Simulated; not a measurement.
# OsSe2, r2SCAN: a self-consistent calculation at fixed positions

Program: an electronic-structure code (development build), plane waves with its own PAW datasets. The cell is a known structure type with other elements put in, at an estimated volume. It was generated, and needn't be a real material.

## Input

Lengths are in Å, energies in eV and positions fractional. Keys for the starting density, mixing and convergence are left out.

```yaml
crystal:
  lattice:
    - [1.85835298, 3.21875767, 0.0]
    - [-1.85835298, 3.21875767, 0.0]
    - [0.0, 0.0, 6.05946515]
  atoms:
    - { symbol: Os, position: [0.0, 0.0, 0.0] }
    - { symbol: Se, position: [0.3333, 0.3334, 0.25] }
    - { symbol: Se, position: [0.6667, 0.6666, 0.75] }
kpoints:
  mp_grid: { grid: [6, 6, 3], shift: [0.0, 0.0, 0.0] }
magnetization:
  spin_polarized: false
scf:
  occupations: { method: fermi_dirac }
  lower_state_search: "off"
hamiltonian:
  pseudopotentials: { kind: paw }
  xc: r2scan
basis:
  ecutwfc: 500
```

## Result

- Free energy: -22353.2958 eV per cell, -7451.0986 eV per atom (its zero depends on the PAW datasets)
- Energy extrapolated to zero smearing: -22353.2192 eV per cell
- Valence electrons: 48
- k-points at the start of the run: 34
- Spin: not polarised

Electrons near each atom are the smooth valence density's integral over a sphere (radii in Å: Os 1.40, Se 1.40). The spheres may overlap, only waves up to 11 Å⁻¹ are summed, and the values aren't ionic charges.

| Atom | Electrons |
|---|---|
| Os 1 | 14.57 |
| Se 2 | 14.99 |
| Se 3 | 14.99 |

Long-wave Fourier components of the smooth valence density, as the integral over the cell of the density times exp(-iG·r), in electrons:

| h k l | d, Å | Re | Im |
|---|---|---|---|
| 0 0 1 | 6.059 | 13.7 | 0.00 |
| 0 1 0 | 3.219 | -1.64 | 0.00 |
| 1 1 0 | 3.219 | -1.63 | 0.00 |
| 1 0 0 | 3.219 | -1.63 | 0.00 |
| 0 0 2 | 3.030 | -12.6 | 0.00 |
| 0 1 1 | 2.843 | -9.59 | 0.00 |
| 0 1 -1 | 2.843 | 26.6 | 0.00 |
| 1 0 1 | 2.843 | -9.60 | 0.00 |
| 1 0 -1 | 2.843 | 26.6 | 0.00 |
| 1 1 1 | 2.843 | 26.6 | 0.00 |
| 1 1 -1 | 2.843 | -9.60 | 0.00 |
| 0 1 2 | 2.206 | 14.6 | 0.00 |
| 0 1 -2 | 2.206 | 14.5 | 0.00 |
| 1 0 2 | 2.206 | 14.6 | 0.00 |

This state isn't known to be the ground state.
